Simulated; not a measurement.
# F2S2Er2, PBE: a self-consistent calculation at fixed positions

Program: an electronic-structure code (development build), plane waves with its own PAW datasets. The cell matches entry 1532174 of the Crystallography Open Database, at 0.993 times its volume per atom.

## Input

Lengths are in Å, energies in eV and positions fractional. Keys for the starting density, mixing and convergence are left out.

```yaml
crystal:
  lattice:
    - [3.736705, 0.0, 0.0]
    - [0.0, 3.736705, 0.0]
    - [0.0, 0.0, 6.796312]
  atoms:
    - { symbol: F, position: [0.75, 0.25, 0.0] }
    - { symbol: F, position: [0.25, 0.75, 0.0] }
    - { symbol: S, position: [0.25, 0.25, 0.6449] }
    - { symbol: S, position: [0.75, 0.75, 0.3551] }
    - { symbol: Er, position: [0.25, 0.25, 0.22864] }
    - { symbol: Er, position: [0.75, 0.75, 0.77136] }
kpoints:
  mp_grid: { grid: [5, 5, 3], shift: [0.0, 0.0, 0.0] }
magnetization:
  spin_polarized: false
scf:
  occupations: { method: fermi_dirac }
  lower_state_search: "off"
hamiltonian:
  pseudopotentials: { kind: paw }
  xc: pbe
basis:
  ecutwfc: 420
```

## Result

- Free energy: -27603.3181 eV per cell, -4600.5530 eV per atom (its zero depends on the PAW datasets)
- Energy extrapolated to zero smearing: -27602.7459 eV per cell
- Valence electrons: 70
- k-points at the start of the run: 12
- Spin: not polarised

Electrons near each atom are the smooth valence density's integral over a sphere (radii in Å: F 0.96, S 1.32, Er 1.40). The spheres may overlap, only waves up to 11 Å⁻¹ are summed, and the values aren't ionic charges.

| Atom | Electrons |
|---|---|
| F 1 | 6.73 |
| F 2 | 6.73 |
| S 3 | 5.39 |
| S 4 | 5.39 |
| Er 5 | 19.93 |
| Er 6 | 19.93 |

Long-wave Fourier components of the smooth valence density, as its integral over the cell times exp(-iG·r), in electrons:

| h k l | d, Å | Re | Im |
|---|---|---|---|
| 0 0 1 | 6.796 | 12.3 | 0.00 |
| 0 0 2 | 3.398 | -20.1 | 0.00 |
| 0 1 1 | 3.274 | -25.4 | 0.00 |
| 0 1 -1 | 3.274 | 25.4 | 0.00 |
| 1 0 1 | 3.274 | -25.4 | 0.00 |
| 1 0 -1 | 3.274 | 25.4 | 0.00 |
| 1 1 0 | 2.642 | -20.5 | 0.00 |
| 1 -1 0 | 2.642 | 20.5 | 0.00 |
| 0 1 2 | 2.514 | -10.3 | 0.00 |
| 0 1 -2 | 2.514 | 10.3 | 0.00 |
| 1 0 2 | 2.514 | -10.3 | 0.00 |
| 1 0 -2 | 2.514 | 10.3 | 0.00 |
| 1 1 1 | 2.463 | 8.46 | 0.00 |
| 1 1 -1 | 2.463 | 8.46 | 0.00 |

This state isn't known to be the ground state.
